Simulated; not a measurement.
# Au2Ti2, PBE: a self-consistent calculation at fixed positions

Program: an electronic-structure code (development build), plane waves with its own PAW datasets. The cell is a known structure type with other elements put in, at an estimated volume. It was generated, and needn't be a real material.

## Input

Lengths are in Å, energies in eV and positions fractional. Keys for the starting density, mixing and convergence are left out.

```yaml
crystal:
  lattice:
    - [4.798288, 0.0, 0.0]
    - [0.0, 5.803057, 0.0]
    - [0.029056, 0.0, 5.044272]
  atoms:
    - { symbol: Au, position: [0.0, 0.182, 0.25] }
    - { symbol: Au, position: [0.0, 0.818, 0.75] }
    - { symbol: Ti, position: [0.5, 0.68, 0.25] }
    - { symbol: Ti, position: [0.5, 0.32, 0.75] }
kpoints:
  mp_grid: { grid: [4, 3, 4], shift: [0.5, 0.0, 0.0] }
magnetization:
  spin_polarized: false
scf:
  occupations: { method: cold, width: 0.0128 }
  lower_state_search: "off"
hamiltonian:
  pseudopotentials: { kind: paw }
  xc: pbe
basis:
  ecutwfc: 420
```

## Result

- Free energy: -31291.7547 eV per cell, -7822.9387 eV per atom (its zero depends on the PAW datasets)
- Energy extrapolated to zero smearing: -31291.7549 eV per cell
- Valence electrons: 62
- k-points at the start of the run: 16
- Spin: not polarised

Electrons near each atom are the smooth valence density's integral over a sphere (radii in Å: Au 1.40, Ti 1.40). The spheres may overlap, only waves up to 11 Å⁻¹ are summed, and the values aren't ionic charges.

| Atom | Electrons |
|---|---|
| Au 1 | 17.56 |
| Au 2 | 17.56 |
| Ti 3 | 10.24 |
| Ti 4 | 10.24 |

Long-wave Fourier components of the smooth valence density, as its integral over the cell times exp(-iG·r), in electrons:

| h k l | d, Å | Re | Im |
|---|---|---|---|
| 0 1 0 | 5.803 | 5.02 | 0.00 |
| 1 0 0 | 4.798 | 12.3 | 0.00 |
| 0 1 1 | 3.807 | -10.4 | 0.00 |
| 0 1 -1 | 3.807 | 10.4 | 0.00 |
| 1 1 0 | 3.698 | 18.6 | 0.00 |
| 1 -1 0 | 3.698 | 18.6 | 0.00 |
| 1 1 1 | 2.989 | -34.1 | 0.00 |
| 1 -1 1 | 2.989 | 34.1 | 0.00 |
| 1 1 -1 | 2.976 | 34.0 | 0.00 |
| 1 -1 -1 | 2.976 | -34.0 | 0.00 |
| 0 2 0 | 2.901 | -23.6 | 0.00 |
| 0 0 2 | 2.522 | -31.8 | 0.00 |
| 0 2 1 | 2.515 | -24.3 | 0.00 |
| 0 2 -1 | 2.515 | 24.3 | 0.00 |

This state isn't known to be the ground state.
